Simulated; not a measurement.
# Y2BaNiO5, PBE +U: a self-consistent calculation at fixed positions

Program: an electronic-structure code (development build), plane waves with its own PAW datasets. The cell matches entry 1001501 of the Crystallography Open Database, at 1.000 times its volume per atom.

## Input

Lengths are in Å, energies in eV and positions fractional. Keys for the starting density, mixing and convergence are left out.

```yaml
crystal:
  lattice:
    - [-1.88027591, 2.88142282, 5.67033207]
    - [1.88027591, -2.88142282, 5.67033207]
    - [1.88027591, 2.88142282, -5.67033207]
  atoms:
    - { symbol: "Y", position: [0.7022, 0.2022, 0.5] }
    - { symbol: "Y", position: [0.2978, 0.7978, 0.5] }
    - { symbol: Ba, position: [0.0, 0.0, 0.0] }
    - { symbol: Ni, position: [0.5, 0.5, 0.0] }
    - { symbol: O, position: [0.1103, 0.3504, 0.7599] }
    - { symbol: O, position: [0.5905, 0.3504, 0.2401] }
    - { symbol: O, position: [0.8897, 0.6496, 0.2401] }
    - { symbol: O, position: [0.4095, 0.6496, 0.7599] }
    - { symbol: O, position: [0.5, 0.0, 0.5] }
kpoints:
  mp_grid: { grid: [4, 5, 6], shift: [0.5, 0.0, 0.5] }
magnetization:
  spin_polarized: true
scf:
  occupations: { method: fermi_dirac, width: 0.1287 }
hamiltonian:
  pseudopotentials: { kind: paw }
  xc: pbe
  hubbard:
    projectors: all-electron-ortho-atomic
    sites: [{ species: Ni, l: d, u: 4.17, j: 0.63 }]
basis:
  ecutwfc: 420
```

## Result

- Free energy: -22335.0133 eV per cell, -2481.6681 eV per atom (its zero depends on the PAW datasets)
- Energy extrapolated to zero smearing: -22335.0132 eV per cell
- Valence electrons: 80
- k-points at the start of the run: 60
- Spin: collinear
- Total spin moment of the cell: about 2.0 μB

Electrons near each atom are the smooth valence density's integral over a sphere (radii in Å: Y 1.40, Ba 1.40, Ni 1.38, O 0.95). The spheres may overlap, only waves up to 11 Å⁻¹ are summed, and the values aren't ionic charges. The spin moments are the program's own, from other spheres that don't overlap.

| Atom | Electrons | Spin moment, μB |
|---|---|---|
| Y 1 | 9.05 | 0.01 |
| Y 2 | 9.05 | 0.01 |
| Ba 3 | 7.36 | 0.00 |
| Ni 4 | 17.98 | 1.59 |
| O 5 | 5.68 | 0.06 |
| O 6 | 5.68 | 0.06 |
| O 7 | 5.68 | 0.06 |
| O 8 | 5.68 | 0.06 |
| O 9 | 5.82 | 0.06 |

Eigenvalues of the Hubbard occupation matrices (spin up; spin down):

- Ni 4 3d: 0.99 0.99 0.99 1.00 1.00; 0.16 0.20 0.98 0.99 0.99

Long-wave Fourier components of the smooth valence density, as its integral over the cell times exp(-iG·r), in electrons:

| h k l | d, Å | Re | Im |
|---|---|---|---|
| 1 1 -1 | 5.670 | 8.12 | 0.00 |
| 0 1 -1 | 5.138 | -20.6 | 0.00 |
| 1 0 0 | 5.138 | -20.6 | 0.00 |
| 1 0 -1 | 3.569 | -13.0 | 0.00 |
| 0 1 0 | 3.569 | -13.0 | 0.00 |
| 1 2 -2 | 3.161 | -4.78 | 0.00 |
| 2 1 -1 | 3.161 | -4.78 | 0.00 |
| 0 0 1 | 3.149 | 2.67 | 0.00 |
| 1 -1 0 | 3.149 | 2.67 | 0.00 |
| 1 -1 1 | 2.881 | 13.2 | 0.00 |
| 2 2 -2 | 2.835 | 9.86 | 0.00 |
| 1 1 -2 | 2.753 | 19.1 | 0.00 |
| 1 1 0 | 2.753 | 19.1 | 0.00 |
| 2 0 -1 | 2.753 | 19.1 | 0.00 |

This state isn't known to be the ground state.
